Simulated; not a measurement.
# SrAs2Cu4, PBE: a self-consistent calculation at fixed positions

Program: an electronic-structure code (development build), plane waves with its own PAW datasets. The cell is strained, with displaced atoms. It was generated, and needn't be a real material.

## Input

Lengths are in Å, energies in eV and positions fractional. Keys for the starting density, mixing and convergence are left out.

```yaml
crystal:
  lattice:
    - [2.174618, 3.7385, 0.001121]
    - [-2.217791, 3.763426, 0.001996]
    - [0.012763, -2.497295, 8.056873]
  atoms:
    - { symbol: Sr, position: [0.992003, 0.993009, 0.999462] }
    - { symbol: As, position: [0.249211, 0.226934, 0.74408] }
    - { symbol: As, position: [0.760251, 0.754597, 0.272086] }
    - { symbol: Cu, position: [0.169886, 0.108329, 0.430478] }
    - { symbol: Cu, position: [0.860309, 0.834864, 0.565654] }
    - { symbol: Cu, position: [0.428952, 0.434002, 0.295892] }
    - { symbol: Cu, position: [0.572755, 0.561245, 0.695159] }
kpoints:
  mp_grid: { grid: [5, 5, 3], shift: [0.5, 0.5, 0.0] }
magnetization:
  spin_polarized: false
scf:
  occupations: { method: fermi_dirac }
  lower_state_search: "off"
hamiltonian:
  pseudopotentials: { kind: paw }
  xc: pbe
basis:
  ecutwfc: 420
```

## Result

- Free energy: -39759.2883 eV per cell, -5679.8983 eV per atom (its zero depends on the PAW datasets)
- Energy extrapolated to zero smearing: -39759.2728 eV per cell
- Valence electrons: 116
- k-points at the start of the run: 38
- Spin: not polarised

Electrons near each atom are the smooth valence density's integral over a sphere (radii in Å: Sr 1.40, As 1.40, Cu 1.40). The spheres may overlap, only waves up to 11 Å⁻¹ are summed, and the values aren't ionic charges.

| Atom | Electrons |
|---|---|
| Sr 1 | 8.00 |
| As 2 | 14.10 |
| As 3 | 14.17 |
| Cu 4 | 18.40 |
| Cu 5 | 18.46 |
| Cu 6 | 18.52 |
| Cu 7 | 18.48 |

Long-wave Fourier components of the smooth valence density, as its integral over the cell times exp(-iG·r), in electrons:

| h k l | d, Å | Re | Im |
|---|---|---|---|
| 0 0 1 | 8.058 | -38.3 | -0.56 |
| 0 0 2 | 4.029 | -21.8 | 1.46 |
| 0 1 0 | 3.763 | -1.06 | 3.61 |
| 1 0 0 | 3.727 | -4.22 | -1.27 |
| 1 1 -1 | 3.706 | -4.19 | 2.44 |
| 0 1 -1 | 3.632 | -4.93 | -3.97 |
| 1 0 -1 | 3.600 | -0.44 | -0.36 |
| 1 1 0 | 3.583 | -4.10 | -0.58 |
| 0 1 1 | 3.224 | -3.52 | -4.91 |
| 1 0 1 | 3.200 | -3.84 | 0.60 |
| 1 1 -2 | 3.186 | -3.72 | 1.68 |
| 0 1 -2 | 2.991 | 17.3 | -0.79 |
| 1 0 -2 | 2.974 | 13.7 | 0.42 |
| 1 1 1 | 2.965 | 18.7 | 0.46 |

This state isn't known to be the ground state.
